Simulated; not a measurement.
# Te4K4Mn2, a composed functional: a self-consistent calculation at fixed positions

Program: an electronic-structure code (development build), plane waves with its own PAW datasets. The cell is a slab in vacuum. It was generated, and needn't be a real material.

## Input

Lengths are in Å, energies in eV and positions fractional. Keys for the starting density, mixing and convergence are left out.

```yaml
crystal:
  lattice:
    - [8.879563, 0.0, 0.0]
    - [2.815212, -8.421923, 0.0]
    - [0.0, 0.0, 13.397997]
  atoms:
    - { symbol: Te, position: [0.006552, 0.769474, 0.279273] }
    - { symbol: Te, position: [0.471978, 0.767487, 0.101115] }
    - { symbol: Te, position: [0.009663, 0.197273, 0.090692] }
    - { symbol: Te, position: [0.461264, 0.307525, 0.291255] }
    - { symbol: K, position: [0.18538, 0.099155, 0.319409] }
    - { symbol: K, position: [0.256797, 0.464592, 0.05388] }
    - { symbol: K, position: [0.684643, 0.045083, 0.125696] }
    - { symbol: K, position: [0.776275, 0.483517, 0.26329] }
    - { symbol: Mn, position: [0.328788, 0.65044, 0.298494] }
    - { symbol: Mn, position: [0.138239, 0.882841, 0.095567] }
kpoints:
  mp_grid: { grid: [2, 2, 1], shift: [0.0, 0.0, 0.0] }
magnetization:
  spin_polarized: false
scf:
  occupations: { method: fermi_dirac }
  lower_state_search: "off"
hamiltonian:
  pseudopotentials: { kind: paw }
  xc: { exchange: slater, correlation: pbe }
basis:
  ecutwfc: 420
```

## Result

- Free energy: -40596.0866 eV per cell, -4059.6087 eV per atom (its zero depends on the PAW datasets)
- Energy extrapolated to zero smearing: -40595.6469 eV per cell
- Valence electrons: 130
- k-points at the start of the run: 4
- Spin: not polarised

Electrons near each atom are the smooth valence density's integral over a sphere (radii in Å: Te 1.40, K 1.40, Mn 1.40). The spheres may overlap, only waves up to 11 Å⁻¹ are summed, and the values aren't ionic charges.

| Atom | Electrons |
|---|---|
| Te 1 | 14.01 |
| Te 2 | 13.98 |
| Te 3 | 14.07 |
| Te 4 | 14.03 |
| K 5 | 7.80 |
| K 6 | 7.78 |
| K 7 | 7.80 |
| K 8 | 7.79 |
| Mn 9 | 13.85 |
| Mn 10 | 13.93 |

Long-wave Fourier components of the smooth valence density, as its integral over the cell times exp(-iG·r), in electrons:

| h k l | d, Å | Re | Im |
|---|---|---|---|
| 0 0 1 | 13.398 | 36.4 | -95.7 |
| 0 1 0 | 8.422 | 3.71 | 12.9 |
| 1 0 0 | 8.421 | 3.92 | -31.2 |
| 1 1 0 | 7.206 | 32.1 | 0.28 |
| 0 1 1 | 7.130 | 24.3 | 4.93 |
| 0 1 -1 | 7.130 | 2.31 | 3.12 |
| 1 0 1 | 7.130 | -12.7 | -7.17 |
| 1 0 -1 | 7.130 | 27.3 | -6.39 |
| 0 0 2 | 6.699 | -28.7 | -25.0 |
| 1 1 1 | 6.346 | 15.0 | -39.3 |
| 1 1 -1 | 6.346 | 2.97 | 8.52 |
| 0 1 2 | 5.243 | 17.3 | -25.6 |
| 0 1 -2 | 5.243 | 7.34 | 13.5 |
| 1 0 2 | 5.243 | 7.39 | -7.33 |

This state isn't known to be the ground state.
